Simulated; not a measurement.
# GeCdLi2, BLYP: a self-consistent calculation at fixed positions

Program: an electronic-structure code (development build), plane waves with its own PAW datasets. The cell is a known structure type with other elements put in, at an estimated volume, with no exact symmetry. It was generated, and needn't be a real material.

## Input

Lengths are in Å, energies in eV and positions fractional. Keys for the starting density, mixing and convergence are left out.

```yaml
crystal:
  lattice:
    - [-0.12939453, 3.20666351, 3.35064527]
    - [3.20524887, -0.03072034, 3.25197008]
    - [3.19915149, 3.10189195, -0.02462296]
  atoms:
    - { symbol: Ge, position: [0.510149, 0.47857, 0.490761] }
    - { symbol: Cd, position: [0.009616, 0.009808, 0.99585] }
    - { symbol: Li, position: [0.238422, 0.250859, 0.264193] }
    - { symbol: Li, position: [0.759489, 0.718058, 0.756702] }
kpoints:
  mp_grid: { grid: [5, 5, 5], shift: [0.0, 0.0, 0.5] }
magnetization:
  spin_polarized: false
scf:
  occupations: { method: fermi_dirac, width: 0.0852 }
  lower_state_search: "off"
hamiltonian:
  pseudopotentials: { kind: paw }
  xc: blyp
basis:
  ecutwfc: 420
```

## Result

- Free energy: -12986.1954 eV per cell, -3246.5488 eV per atom (its zero depends on the PAW datasets)
- Energy extrapolated to zero smearing: -12986.1767 eV per cell
- Valence electrons: 40
- k-points at the start of the run: 63
- Spin: not polarised

Electrons near each atom are the smooth valence density's integral over a sphere (radii in Å: Ge 1.40, Cd 1.40, Li 1.40). The spheres may overlap, only waves up to 11 Å⁻¹ are summed, and the values aren't ionic charges.

| Atom | Electrons |
|---|---|
| Ge 1 | 12.80 |
| Cd 2 | 18.77 |
| Li 3 | 2.77 |
| Li 4 | 2.78 |

Long-wave Fourier components of the smooth valence density, as its integral over the cell times exp(-iG·r), in electrons:

| h k l | d, Å | Re | Im |
|---|---|---|---|
| 1 0 0 | 3.879 | 4.75 | -0.23 |
| 0 1 0 | 3.728 | 4.02 | -2.45 |
| 0 0 1 | 3.713 | 4.31 | -0.22 |
| 1 1 1 | 3.679 | 4.64 | -2.84 |
| 1 1 0 | 3.311 | 20.5 | -1.44 |
| 0 1 1 | 3.263 | 20.3 | 1.32 |
| 1 0 1 | 3.167 | 20.1 | -0.30 |
| 1 0 -1 | 2.368 | 22.5 | -1.72 |
| 1 -1 0 | 2.321 | 22.0 | -1.87 |
| 2 1 1 | 2.314 | 22.0 | -1.02 |
| 1 2 1 | 2.283 | 21.4 | 0.83 |
| 0 1 -1 | 2.264 | 21.6 | 0.19 |
| 1 1 2 | 2.227 | 21.2 | 0.65 |
| 2 1 0 | 2.027 | 1.82 | -1.76 |

This state isn't known to be the ground state.
